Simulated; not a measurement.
# Pr, PBE: a self-consistent calculation at fixed positions

Program: an electronic-structure code (development build), plane waves with its own PAW datasets. The cell is a known structure type with other elements put in, then strained and with its atoms displaced. It was generated, and needn't be a real material.

## Input

Lengths are in Å, energies in eV and positions fractional. Keys for the starting density, mixing and convergence are left out.

```yaml
crystal:
  lattice:
    - [3.843158, -0.163222, -0.030166]
    - [-0.165977, 3.847926, -0.004418]
    - [-0.091648, -0.0132, 11.507674]
  atoms:
    - { symbol: Pr, position: [0.519313, 0.501541, 0.500834] }
kpoints:
  mp_grid: { grid: [5, 5, 2], shift: [0.5, 0.0, 0.5] }
magnetization:
  spin_polarized: false
scf:
  occupations: { method: fermi_dirac }
  lower_state_search: "off"
hamiltonian:
  pseudopotentials: { kind: paw }
  xc: pbe
basis:
  ecutwfc: 420
```

## Result

- Free energy: -6931.8769 eV per cell, -6931.8769 eV per atom (its zero depends on the PAW datasets)
- Energy extrapolated to zero smearing: -6931.5441 eV per cell
- Valence electrons: 13
- k-points at the start of the run: 25
- Spin: not polarised

Electrons near each atom are the smooth valence density's integral over a sphere (radii in Å: Pr 1.40). The spheres may overlap, only waves up to 11 Å⁻¹ are summed, and the values aren't ionic charges.

| Atom | Electrons |
|---|---|
| Pr 1 | 10.36 |

Long-wave Fourier components of the smooth valence density, as its integral over the cell times exp(-iG·r), in electrons:

| h k l | d, Å | Re | Im |
|---|---|---|---|
| 0 0 1 | 11.507 | -12.1 | 0.06 |
| 0 0 2 | 5.753 | 10.1 | -0.11 |
| 0 1 0 | 3.837 | -7.15 | 0.07 |
| 0 0 3 | 3.836 | -7.75 | 0.12 |
| 1 0 0 | 3.832 | -7.07 | 0.86 |
| 1 0 -1 | 3.653 | 6.84 | -0.80 |
| 0 1 -1 | 3.644 | 6.89 | -0.03 |
| 0 1 1 | 3.637 | 6.88 | -0.10 |
| 1 0 1 | 3.619 | 6.78 | -0.86 |
| 1 0 -2 | 3.213 | -6.12 | 0.68 |
| 0 1 -2 | 3.197 | -6.13 | 0.00 |
| 0 1 2 | 3.188 | -6.11 | 0.12 |
| 1 0 2 | 3.166 | -6.01 | 0.80 |
| 0 0 4 | 2.877 | 5.58 | -0.12 |

This state isn't known to be the ground state.
